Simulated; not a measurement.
# Ni4Dy4Sn4, r2SCAN +U: a self-consistent calculation at fixed positions

Program: an electronic-structure code (development build), plane waves with its own PAW datasets. The cell is strained, with displaced atoms. It was generated, and needn't be a real material.

## Input

Lengths are in Å, energies in eV and positions fractional. Keys for the starting density, mixing and convergence are left out.

```yaml
crystal:
  lattice:
    - [6.730698, -0.030916, 0.152151]
    - [-0.019346, 4.201588, -0.01573]
    - [0.163668, -0.02704, 7.640953]
  atoms:
    - { symbol: Ni, position: [0.204282, 0.263166, 0.090381] }
    - { symbol: Ni, position: [0.295038, 0.751216, 0.586486] }
    - { symbol: Ni, position: [0.681306, 0.245926, 0.405488] }
    - { symbol: Ni, position: [0.800519, 0.758009, 0.913613] }
    - { symbol: Dy, position: [0.995078, 0.253775, 0.70291] }
    - { symbol: Dy, position: [0.497082, 0.736998, 0.19588] }
    - { symbol: Dy, position: [0.500159, 0.255028, 0.799175] }
    - { symbol: Dy, position: [0.991488, 0.747717, 0.299459] }
    - { symbol: Sn, position: [0.281394, 0.233279, 0.411872] }
    - { symbol: Sn, position: [0.188482, 0.740102, 0.912847] }
    - { symbol: Sn, position: [0.80672, 0.243185, 0.095312] }
    - { symbol: Sn, position: [0.698287, 0.755342, 0.595891] }
kpoints:
  mp_grid: { grid: [3, 4, 3], shift: [0.0, 0.0, 0.0] }
magnetization:
  spin_polarized: false
scf:
  occupations: { method: fermi_dirac }
hamiltonian:
  pseudopotentials: { kind: paw }
  xc: r2scan
  hubbard:
    projectors: atomic
    sites:
      - { species: Dy, l: f, u_eff: 4.36 }
      - { species: Ni, l: d, u_eff: 4.42 }
basis:
  ecutwfc: 500
```

## Result

- Free energy: -89983.4882 eV per cell, -7498.6240 eV per atom (its zero depends on the PAW datasets)
- Energy extrapolated to zero smearing: -89983.2793 eV per cell
- Valence electrons: 208
- k-points at the start of the run: 19
- Spin: not polarised

Electrons near each atom are the smooth valence density's integral over a sphere (radii in Å: Ni 1.38, Dy 1.40, Sn 1.40). The spheres may overlap, only waves up to 11 Å⁻¹ are summed, and the values aren't ionic charges.

| Atom | Electrons |
|---|---|
| Ni 1 | 18.01 |
| Ni 2 | 17.96 |
| Ni 3 | 17.95 |
| Ni 4 | 18.01 |
| Dy 5 | 18.07 |
| Dy 6 | 18.02 |
| Dy 7 | 18.05 |
| Dy 8 | 18.09 |
| Sn 9 | 12.69 |
| Sn 10 | 12.68 |
| Sn 11 | 12.69 |
| Sn 12 | 12.67 |

Eigenvalues of the Hubbard occupation matrices (for one spin):

- Ni 1 3d: 0.90 0.93 0.93 0.95 0.95
- Ni 2 3d: 0.90 0.93 0.93 0.95 0.95
- Ni 3 3d: 0.91 0.93 0.93 0.95 0.95
- Ni 4 3d: 0.91 0.93 0.93 0.95 0.95
- Dy 5 4f: 0.00 0.01 0.83 0.99 1.00 1.00 1.00
- Dy 6 4f: 0.00 0.01 0.83 0.99 1.00 1.00 1.00
- Dy 7 4f: 0.00 0.01 0.83 0.99 1.00 1.00 1.00
- Dy 8 4f: 0.00 0.01 0.83 0.99 0.99 1.00 1.00

Long-wave Fourier components of the smooth valence density, as its integral over the cell times exp(-iG·r), in electrons:

| h k l | d, Å | Re | Im |
|---|---|---|---|
| 0 0 1 | 7.635 | 1.04 | -0.86 |
| 1 0 0 | 6.726 | 0.85 | -0.11 |
| 1 0 1 | 5.161 | 8.63 | 1.75 |
| 1 0 -1 | 4.940 | 9.49 | 0.46 |
| 0 1 0 | 4.201 | -1.08 | 0.04 |
| 0 0 2 | 3.818 | -5.48 | -0.87 |
| 0 1 -1 | 3.692 | -4.60 | -0.06 |
| 0 1 1 | 3.670 | -0.41 | 1.05 |
| 1 -1 0 | 3.578 | 1.55 | 0.75 |
| 1 1 0 | 3.549 | -0.76 | 3.99 |
| 1 0 2 | 3.385 | -18.6 | -2.97 |
| 2 0 0 | 3.363 | -19.6 | -2.14 |
| 1 -1 1 | 3.277 | 18.1 | 2.25 |
| 1 0 -2 | 3.259 | 18.5 | -3.75 |

A later search on this cell and these settings reached a state 1.3 meV per atom lower, so the state above isn't the ground state.
